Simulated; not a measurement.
# Te6Si2Li6, r2SCAN: a self-consistent calculation at fixed positions

Program: an electronic-structure code (development build), plane waves with its own PAW datasets. The cell is a known structure type with other elements put in, at an estimated volume. It was generated, and needn't be a real material.

## Input

Lengths are in Å, energies in eV and positions fractional. Keys for the starting density, mixing and convergence are left out.

```yaml
crystal:
  lattice:
    - [4.200067, 5.927178, 0.0]
    - [4.200067, -5.927178, 0.0]
    - [3.558152, 0.0, -6.882001]
  atoms:
    - { symbol: Te, position: [0.6384, 0.6384, 0.1225] }
    - { symbol: Te, position: [0.3616, 0.3616, 0.8775] }
    - { symbol: Si, position: [0.8923, 0.8923, 0.1395] }
    - { symbol: Si, position: [0.1077, 0.1077, 0.8605] }
    - { symbol: Li, position: [0.5, 0.0, 0.0] }
    - { symbol: Li, position: [0.0, 0.5, 0.0] }
    - { symbol: Li, position: [0.7896, 0.7896, 0.6775] }
    - { symbol: Li, position: [0.2104, 0.2104, 0.3225] }
    - { symbol: Li, position: [0.3405, 0.6595, 0.5] }
    - { symbol: Li, position: [0.6595, 0.3405, 0.5] }
    - { symbol: Te, position: [0.0527, 0.7521, 0.2965] }
    - { symbol: Te, position: [0.2479, 0.9473, 0.7035] }
    - { symbol: Te, position: [0.9473, 0.2479, 0.7035] }
    - { symbol: Te, position: [0.7521, 0.0527, 0.2965] }
kpoints:
  mp_grid: { grid: [3, 3, 3], shift: [0.0, 0.0, 0.5] }
magnetization:
  spin_polarized: false
scf:
  occupations: { method: fermi_dirac, width: 0.0629 }
  lower_state_search: "off"
hamiltonian:
  pseudopotentials: { kind: paw }
  xc: r2scan
basis:
  ecutwfc: 500
```

## Result

- Free energy: -44482.2855 eV per cell, -3177.3061 eV per atom (its zero depends on the PAW datasets)
- Energy extrapolated to zero smearing: -44482.2855 eV per cell
- Valence electrons: 122
- k-points at the start of the run: 10
- Spin: not polarised

Electrons near each atom are the smooth valence density's integral over a sphere (radii in Å: Te 1.40, Si 1.40, Li 1.40). The spheres may overlap, only waves up to 11 Å⁻¹ are summed, and the values aren't ionic charges.

| Atom | Electrons |
|---|---|
| Te 1 | 14.43 |
| Te 2 | 14.43 |
| Si 3 | 4.78 |
| Si 4 | 4.78 |
| Li 5 | 2.37 |
| Li 6 | 2.37 |
| Li 7 | 2.32 |
| Li 8 | 2.32 |
| Li 9 | 2.38 |
| Li 10 | 2.38 |
| Te 11 | 14.45 |
| Te 12 | 14.45 |
| Te 13 | 14.45 |
| Te 14 | 14.45 |

Long-wave Fourier components of the smooth valence density, as its integral over the cell times exp(-iG·r), in electrons:

| h k l | d, Å | Re | Im |
|---|---|---|---|
| 0 0 1 | 6.882 | 5.88 | 0.00 |
| 0 1 0 | 6.315 | 12.0 | 0.00 |
| 1 0 0 | 6.315 | 12.0 | 0.00 |
| 0 1 1 | 5.944 | 15.6 | 0.00 |
| 1 0 1 | 5.944 | 15.6 | 0.00 |
| 1 -1 0 | 5.927 | 13.9 | 0.00 |
| 1 -1 1 | 4.491 | 20.7 | 0.00 |
| 1 -1 -1 | 4.491 | 20.7 | 0.00 |
| 1 1 1 | 4.182 | 14.3 | 0.00 |
| 0 1 -1 | 3.950 | -39.0 | 0.00 |
| 1 0 -1 | 3.950 | -39.0 | 0.00 |
| 1 1 0 | 3.731 | 8.65 | 0.00 |
| 0 1 2 | 3.682 | -7.54 | 0.00 |
| 1 0 2 | 3.682 | -7.54 | 0.00 |

This state isn't known to be the ground state.
